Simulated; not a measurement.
# Nb2Mn2P2F2, LDA with spin-orbit coupling: a self-consistent calculation at fixed positions

Program: an electronic-structure code (development build), plane waves with its own PAW datasets. The cell is a known structure type with other elements put in, then strained and with its atoms displaced. It was generated, and needn't be a real material.

## Input

Lengths are in Å, energies in eV and positions fractional. Keys for the starting density, mixing and convergence are left out.

```yaml
crystal:
  lattice:
    - [3.789122, 0.002725, -0.004833]
    - [0.002725, 3.785739, -0.001387]
    - [-0.010991, -0.003153, 8.599795]
  atoms:
    - { symbol: Nb, position: [0.221391, 0.202019, 0.345054], spin: 1, spin_axis: [-0.00128, -0.00037, 1.0] }
    - { symbol: Nb, position: [0.769491, 0.745355, 0.661179], spin: -1, spin_axis: [-0.00128, -0.00037, 1.0] }
    - { symbol: Mn, position: [0.326777, 0.737606, 0.953762], spin: 4.5, spin_axis: [-0.00128, -0.00037, 1.0] }
    - { symbol: Mn, position: [0.712564, 0.268297, 0.004562], spin: -4.5, spin_axis: [-0.00128, -0.00037, 1.0] }
    - { symbol: P, position: [0.748317, 0.772019, 0.135925] }
    - { symbol: P, position: [0.294911, 0.22857, 0.852802] }
    - { symbol: F, position: [0.203721, 0.775838, 0.517631] }
    - { symbol: F, position: [0.730944, 0.264759, 0.488343] }
kpoints:
  mp_grid: { grid: [5, 5, 2], shift: [0.0, 0.5, 0.5] }
magnetization:
  noncollinear: true
  spin_orbit: true
scf:
  occupations: { method: methfessel_paxton, width: 0.0152 }
hamiltonian:
  pseudopotentials: { kind: paw_fr }
  xc: lda
basis:
  ecutwfc: 420
```

## Result

- Free energy: -19606.5888 eV per cell, -2450.8236 eV per atom (its zero depends on the PAW datasets)
- Energy extrapolated to zero smearing: -19606.5888 eV per cell
- Valence electrons: 80
- k-points at the start of the run: 50
- Spin: spinor wavefunctions
- Total spin moment of the cell: about (0.1, -0.1, 0.1) μB

Electrons near each atom are the smooth valence density's integral over a sphere (radii in Å: Nb 1.40, Mn 1.40, P 1.39, F 0.96). The spheres may overlap, only waves up to 11 Å⁻¹ are summed, and the values aren't ionic charges. The spin moments are the program's own, under a smooth weight round each atom that overlaps its neighbours', so an atom can show some of a neighbour's spin and they needn't add up to the total.

| Atom | Electrons | Spin moment (x, y, z), μB |
|---|---|---|
| Nb 1 | 10.99 | -0.84, 0.08, 0.30 |
| Nb 2 | 11.04 | -0.25, -0.40, 0.14 |
| Mn 3 | 15.41 | 0.74, 0.20, -0.16 |
| Mn 4 | 15.33 | 0.91, 0.20, -0.36 |
| P 5 | 4.84 | 0.04, 0.00, -0.01 |
| P 6 | 5.41 | 0.06, 0.02, -0.02 |
| F 7 | 6.73 | -0.09, -0.04, 0.04 |
| F 8 | 6.69 | -0.10, -0.01, 0.04 |

Long-wave Fourier components of the smooth valence density, as its integral over the cell times exp(-iG·r), in electrons:

| h k l | d, Å | Re | Im |
|---|---|---|---|
| 0 0 1 | 8.600 | 7.23 | 4.39 |
| 0 0 2 | 4.300 | 26.0 | 5.90 |
| 1 0 0 | 3.789 | -5.57 | 1.39 |
| 0 1 0 | 3.786 | 1.11 | 0.38 |
| 1 0 -1 | 3.471 | -5.32 | 3.65 |
| 0 1 -1 | 3.466 | 10.4 | 2.03 |
| 1 0 1 | 3.464 | -15.5 | -0.49 |
| 0 1 1 | 3.464 | -17.0 | -2.35 |
| 0 0 3 | 2.867 | 16.5 | 6.42 |
| 1 0 -2 | 2.846 | -24.2 | 5.26 |
| 0 1 -2 | 2.842 | -12.1 | -3.43 |
| 0 1 2 | 2.840 | 7.73 | -0.84 |
| 1 0 2 | 2.839 | 11.9 | -0.68 |
| 1 1 0 | 2.680 | 14.8 | -3.69 |

This state isn't known to be the ground state.
